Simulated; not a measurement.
# AsSe, a composed functional: a self-consistent calculation at fixed positions

Program: an electronic-structure code (development build), plane waves with its own PAW datasets. The cell is a known structure type with other elements put in, then strained and with its atoms displaced. It was generated, and needn't be a real material.

## Input

Lengths are in Å, energies in eV and positions fractional. Keys for the starting density, mixing and convergence are left out.

```yaml
crystal:
  lattice:
    - [-0.046162, 2.88732, 2.889881]
    - [2.800021, 0.026387, 2.817332]
    - [2.828414, 2.843165, -0.002007]
  atoms:
    - { symbol: As, position: [0.006829, 0.997289, 0.041835] }
    - { symbol: Se, position: [0.470344, 0.559879, 0.393238] }
kpoints:
  mp_grid: { grid: [5, 6, 6], shift: [0.0, 0.5, 0.0] }
magnetization:
  spin_polarized: false
scf:
  occupations: { method: fermi_dirac }
  lower_state_search: "off"
hamiltonian:
  pseudopotentials: { kind: paw }
  xc: { exchange: pbe, correlation: lyp }
basis:
  ecutwfc: 420
```

## Result

- Free energy: -10324.3856 eV per cell, -5162.1928 eV per atom (its zero depends on the PAW datasets)
- Energy extrapolated to zero smearing: -10324.3619 eV per cell
- Valence electrons: 31
- k-points at the start of the run: 90
- Spin: not polarised

Electrons near each atom are the smooth valence density's integral over a sphere (radii in Å: As 1.40, Se 1.40). The spheres may overlap, only waves up to 11 Å⁻¹ are summed, and the values aren't ionic charges.

| Atom | Electrons |
|---|---|
| As 1 | 13.89 |
| Se 2 | 14.97 |

Long-wave Fourier components of the smooth valence density, as its integral over the cell times exp(-iG·r), in electrons:

| h k l | d, Å | Re | Im |
|---|---|---|---|
| 1 0 0 | 3.351 | -0.69 | -2.62 |
| 0 0 1 | 3.283 | 1.22 | -9.84 |
| 1 1 1 | 3.279 | -0.03 | -8.30 |
| 0 1 0 | 3.239 | -0.08 | 4.36 |
| 1 1 0 | 2.853 | 19.9 | -2.23 |
| 1 0 1 | 2.851 | 16.2 | 5.09 |
| 0 1 1 | 2.837 | 19.4 | 0.71 |
| 2 1 1 | 2.042 | 13.2 | 2.55 |
| 1 0 -1 | 2.038 | 14.1 | -2.11 |
| 1 -1 0 | 2.017 | 13.9 | 3.78 |
| 1 1 2 | 2.005 | 9.26 | 3.37 |
| 0 1 -1 | 1.992 | 10.7 | -4.75 |
| 1 2 1 | 1.986 | 14.5 | -1.10 |
| 2 1 0 | 1.745 | -0.58 | -0.43 |

This state isn't known to be the ground state.
